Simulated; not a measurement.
# Ti2O10Fe4, PBE +U: a self-consistent calculation at fixed positions

Program: an electronic-structure code (development build), plane waves with its own PAW datasets. The cell matches entry 1535860 of the Crystallography Open Database, at 0.984 times its volume per atom.

## Input

Lengths are in Å, energies in eV and positions fractional. Keys for the starting density, mixing and convergence are left out.

```yaml
crystal:
  lattice:
    - [5.02335453, 2.50496354, 0.0]
    - [5.02335453, -2.50496354, 0.0]
    - [2.49226218, 0.0, -6.52658131]
  atoms:
    - { symbol: Ti, position: [0.0, 0.0, 0.0], spin: 1.0 }
    - { symbol: Ti, position: [0.0, 0.0, 0.5], spin: 1.0 }
    - { symbol: O, position: [0.2016, 0.7984, 0.25], spin: 0.0 }
    - { symbol: O, position: [0.7984, 0.2016, 0.75], spin: 0.0 }
    - { symbol: Fe, position: [0.3652, 0.365, 0.7273], spin: 4.0 }
    - { symbol: Fe, position: [0.635, 0.6348, 0.7727], spin: 4.0 }
    - { symbol: Fe, position: [0.6348, 0.635, 0.2727], spin: 4.0 }
    - { symbol: Fe, position: [0.365, 0.3652, 0.2273], spin: 4.0 }
    - { symbol: O, position: [0.5746, 0.2572, 0.4456], spin: 0.0 }
    - { symbol: O, position: [0.7428, 0.4254, 0.0544], spin: 0.0 }
    - { symbol: O, position: [0.4254, 0.7428, 0.5544], spin: 0.0 }
    - { symbol: O, position: [0.2572, 0.5746, 0.9456], spin: 0.0 }
    - { symbol: O, position: [0.3457, 0.0323, 0.8417], spin: 0.0 }
    - { symbol: O, position: [0.9677, 0.6543, 0.6583], spin: 0.0 }
    - { symbol: O, position: [0.6543, 0.9677, 0.1583], spin: 0.0 }
    - { symbol: O, position: [0.0323, 0.3457, 0.3417], spin: 0.0 }
kpoints:
  mp_grid: { grid: [4, 4, 3], shift: [0.5, 0.5, 0.0] }
magnetization:
  spin_polarized: true
scf:
  occupations: { method: fermi_dirac }
hamiltonian:
  pseudopotentials: { kind: paw }
  xc: pbe
  hubbard:
    projectors: all-electron-ortho-atomic
    sites:
      - { species: Ti, l: d, u_eff: 5.37 }
      - { species: O, l: p, u_eff: 5.32 }
basis:
  ecutwfc: 420
```

## Result

- Free energy: -28571.8037 eV per cell, -1785.7377 eV per atom (its zero depends on the PAW datasets)
- Energy extrapolated to zero smearing: -28571.8013 eV per cell
- Valence electrons: 148
- k-points at the start of the run: 24 (the crystal's symmetry wasn't imposed)
- Spin: collinear
- Total spin moment of the cell: about 0.0 μB

Electrons near each atom are the smooth valence density's integral over a sphere (radii in Å: Ti 1.40, O 0.95, Fe 1.40). The spheres may overlap, only waves up to 11 Å⁻¹ are summed, and the values aren't ionic charges. The spin moments are the program's own, from other spheres that don't overlap.

| Atom | Electrons | Spin moment, μB |
|---|---|---|
| Ti 1 | 11.39 | -0.07 |
| Ti 2 | 11.39 | 0.07 |
| O 3 | 5.85 | 0.00 |
| O 4 | 5.85 | 0.00 |
| Fe 5 | 16.12 | -3.59 |
| Fe 6 | 16.12 | 3.59 |
| Fe 7 | 16.12 | -3.59 |
| Fe 8 | 16.12 | 3.59 |
| O 9 | 5.82 | -0.05 |
| O 10 | 5.82 | 0.05 |
| O 11 | 5.82 | -0.05 |
| O 12 | 5.82 | 0.05 |
| O 13 | 5.84 | -0.02 |
| O 14 | 5.84 | 0.02 |
| O 15 | 5.84 | -0.02 |
| O 16 | 5.84 | 0.02 |

Long-wave Fourier components of the smooth valence density, as its integral over the cell times exp(-iG·r), in electrons:

| h k l | d, Å | Re | Im |
|---|---|---|---|
| 1 1 0 | 4.693 | 17.3 | 0.00 |
| 1 0 0 | 4.420 | -19.5 | 0.00 |
| 0 1 0 | 4.420 | -19.5 | 0.00 |
| 1 0 1 | 3.983 | 0.11 | 0.00 |
| 0 1 1 | 3.983 | -0.11 | 0.00 |
| 1 0 -1 | 3.404 | -0.96 | 0.00 |
| 0 1 -1 | 3.404 | 0.96 | 0.00 |
| 1 1 2 | 3.284 | 38.3 | 0.00 |
| 0 0 2 | 3.263 | -32.2 | 0.00 |
| 0 1 2 | 2.865 | 32.6 | 0.00 |
| 1 0 2 | 2.865 | 32.6 | 0.00 |
| 2 1 1 | 2.768 | -2.48 | 0.00 |
| 1 2 1 | 2.768 | 2.48 | 0.00 |
| 2 1 0 | 2.654 | 41.0 | 0.00 |

This state isn't known to be the ground state.
